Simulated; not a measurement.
# Se2LuCs, a composed functional: a self-consistent calculation at fixed positions

Program: an electronic-structure code (development build), plane waves with its own PAW datasets. The cell is a known structure type with other elements put in, at an estimated volume. It was generated, and needn't be a real material.

## Input

Lengths are in Å, energies in eV and positions fractional. Keys for the starting density, mixing and convergence are left out.

```yaml
crystal:
  lattice:
    - [4.145424, 0.0, 0.0]
    - [-2.072712, 3.590047, 0.0]
    - [0.0, -2.393361, 7.901874]
  atoms:
    - { symbol: Se, position: [0.23179, 0.46358, 0.69537] }
    - { symbol: Se, position: [0.76821, 0.53642, 0.30463] }
    - { symbol: Lu, position: [0.5, 0.0, 0.5] }
    - { symbol: Cs, position: [0.0, 0.0, 0.0] }
kpoints:
  mp_grid: { grid: [5, 5, 3], shift: [0.0, 0.5, 0.5] }
magnetization:
  spin_polarized: false
scf:
  occupations: { method: fermi_dirac }
  lower_state_search: "off"
hamiltonian:
  pseudopotentials: { kind: paw }
  xc: { exchange: { pbe: 0.76, rpw86: 0.24 }, correlation: pbe }
basis:
  ecutwfc: 420
```

## Result

- Free energy: -31393.9809 eV per cell, -7848.4952 eV per atom (its zero depends on the PAW datasets)
- Energy extrapolated to zero smearing: -31393.9809 eV per cell
- Valence electrons: 66
- k-points at the start of the run: 24
- Spin: not polarised

Electrons near each atom are the smooth valence density's integral over a sphere (radii in Å: Se 1.40, Lu 1.40, Cs 1.40). The spheres may overlap, only waves up to 11 Å⁻¹ are summed, and the values aren't ionic charges.

| Atom | Electrons |
|---|---|
| Se 1 | 15.14 |
| Se 2 | 15.14 |
| Lu 3 | 22.77 |
| Cs 4 | 6.72 |

Long-wave Fourier components of the smooth valence density, as the integral over the cell of the density times exp(-iG·r), in electrons:

| h k l | d, Å | Re | Im |
|---|---|---|---|
| 0 0 1 | 7.902 | -26.0 | 0.00 |
| 0 0 2 | 3.951 | 4.40 | 0.00 |
| 0 1 -1 | 3.550 | -11.9 | 0.00 |
| 1 0 0 | 3.550 | -11.9 | 0.00 |
| 1 -1 0 | 3.550 | -11.9 | 0.00 |
| 1 0 -1 | 3.436 | -0.95 | 0.00 |
| 1 -1 1 | 3.436 | -0.95 | 0.00 |
| 0 1 0 | 3.436 | -0.95 | 0.00 |
| 0 1 -2 | 3.071 | 40.5 | 0.00 |
| 1 0 1 | 3.071 | 40.5 | 0.00 |
| 1 -1 -1 | 3.071 | 40.5 | 0.00 |
| 0 1 1 | 2.862 | -2.52 | 0.00 |
| 1 0 -2 | 2.862 | -2.51 | 0.00 |
| 1 -1 2 | 2.862 | -2.51 | 0.00 |

This state isn't known to be the ground state.
